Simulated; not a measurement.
# BeF, r2SCAN: a self-consistent calculation at fixed positions

Program: an electronic-structure code (development build), plane waves with its own PAW datasets. The cell is a known structure type with other elements put in, then strained and with its atoms displaced. It was generated, and needn't be a real material.

## Input

Lengths are in Å, energies in eV and positions fractional. Keys for the starting density, mixing and convergence are left out.

```yaml
crystal:
  lattice:
    - [-0.020805, 2.083235, 2.060082]
    - [2.158348, -0.08507, 2.124348]
    - [2.112958, 2.102111, -0.03968]
  atoms:
    - { symbol: Be, position: [0.031821, 0.005081, 0.992456] }
    - { symbol: F, position: [0.516288, 0.474046, 0.532164] }
kpoints:
  mp_grid: { grid: [7, 7, 7], shift: [0.0, 0.0, 0.0] }
magnetization:
  spin_polarized: false
scf:
  occupations: { method: cold, width: 0.1203 }
  lower_state_search: "off"
hamiltonian:
  pseudopotentials: { kind: paw }
  xc: r2scan
basis:
  ecutwfc: 500
```

## Result

- Free energy: -901.2609 eV per cell, -450.6304 eV per atom (its zero depends on the PAW datasets)
- Energy extrapolated to zero smearing: -901.2606 eV per cell
- Valence electrons: 9
- k-points at the start of the run: 172
- Spin: not polarised

Electrons near each atom are the smooth valence density's integral over a sphere (radii in Å: Be 1.31, F 0.96). The spheres may overlap, only waves up to 11 Å⁻¹ are summed, and the values aren't ionic charges.

| Atom | Electrons |
|---|---|
| Be 1 | 1.46 |
| F 2 | 6.71 |

Long-wave Fourier components of the smooth valence density, as its integral over the cell times exp(-iG·r), in electrons:

| h k l | d, Å | Re | Im |
|---|---|---|---|
| 0 1 0 | 2.535 | -4.61 | -0.80 |
| 0 0 1 | 2.465 | -4.55 | 0.97 |
| 1 0 0 | 2.435 | -4.61 | 0.46 |
| 1 1 1 | 2.404 | -4.55 | 0.64 |
| 0 1 1 | 2.145 | 4.27 | -0.17 |
| 1 0 1 | 2.132 | 4.04 | -1.27 |
| 1 1 0 | 2.110 | 4.18 | 0.26 |
| 0 1 -1 | 1.538 | 2.55 | 1.00 |
| 1 -1 0 | 1.536 | 2.63 | -0.72 |
| 1 2 1 | 1.512 | 2.65 | 0.07 |
| 1 0 -1 | 1.496 | 2.57 | 0.28 |
| 1 1 2 | 1.490 | 2.41 | -0.87 |
| 2 1 1 | 1.465 | 2.41 | -0.59 |
| 1 -1 1 | 1.315 | -1.87 | 0.93 |

This state isn't known to be the ground state.
